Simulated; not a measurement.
# BaAg2S2, r2SCAN: a self-consistent calculation at fixed positions

Program: an electronic-structure code (development build), plane waves with its own PAW datasets. The cell is strained, with displaced atoms. It was generated, and needn't be a real material.

## Input

Lengths are in Å, energies in eV and positions fractional. Keys for the starting density, mixing and convergence are left out.

```yaml
crystal:
  lattice:
    - [4.414049, -0.0228, -0.034366]
    - [-2.22677, 3.896217, 0.009292]
    - [-0.056368, -0.014945, 7.303378]
  atoms:
    - { symbol: Ba, position: [0.976732, 0.999774, 0.003469] }
    - { symbol: Ag, position: [0.316871, 0.665239, 0.633867] }
    - { symbol: Ag, position: [0.669056, 0.329103, 0.384723] }
    - { symbol: S, position: [0.30911, 0.638155, 0.253764] }
    - { symbol: S, position: [0.696306, 0.332364, 0.743382] }
kpoints:
  mp_grid: { grid: [5, 5, 3], shift: [0.5, 0.5, 0.5] }
magnetization:
  spin_polarized: false
scf:
  occupations: { method: cold, width: 0.0928 }
  lower_state_search: "off"
hamiltonian:
  pseudopotentials: { kind: paw }
  xc: r2scan
basis:
  ecutwfc: 500
```

## Result

- Free energy: -22989.1076 eV per cell, -4597.8215 eV per atom (its zero depends on the PAW datasets)
- Energy extrapolated to zero smearing: -22989.1076 eV per cell
- Valence electrons: 60
- k-points at the start of the run: 38
- Spin: not polarised

Electrons near each atom are the smooth valence density's integral over a sphere (radii in Å: Ba 1.40, Ag 1.40, S 1.32). The spheres may overlap, only waves up to 11 Å⁻¹ are summed, and the values aren't ionic charges.

| Atom | Electrons |
|---|---|
| Ba 1 | 7.37 |
| Ag 2 | 17.98 |
| Ag 3 | 17.96 |
| S 4 | 5.31 |
| S 5 | 5.35 |

Long-wave Fourier components of the smooth valence density, as the integral over the cell of the density times exp(-iG·r), in electrons:

| h k l | d, Å | Re | Im |
|---|---|---|---|
| 0 0 1 | 7.303 | -17.2 | 1.26 |
| 0 1 0 | 3.885 | -13.8 | -0.64 |
| 1 -1 0 | 3.855 | -15.7 | 0.77 |
| 1 0 0 | 3.821 | -10.8 | 0.17 |
| 0 0 2 | 3.651 | -2.31 | -0.33 |
| 0 1 -1 | 3.436 | 25.5 | 1.69 |
| 1 -1 -1 | 3.425 | 25.9 | 3.64 |
| 0 1 1 | 3.424 | 2.33 | 0.78 |
| 1 0 -1 | 3.407 | 1.72 | -0.35 |
| 1 -1 1 | 3.393 | 4.28 | 0.15 |
| 1 0 1 | 3.364 | 24.0 | 0.19 |
| 1 -1 -2 | 2.666 | -13.9 | -2.58 |
| 0 1 -2 | 2.666 | -14.8 | -2.40 |
| 1 0 -2 | 2.660 | 24.3 | 3.76 |

This state isn't known to be the ground state.
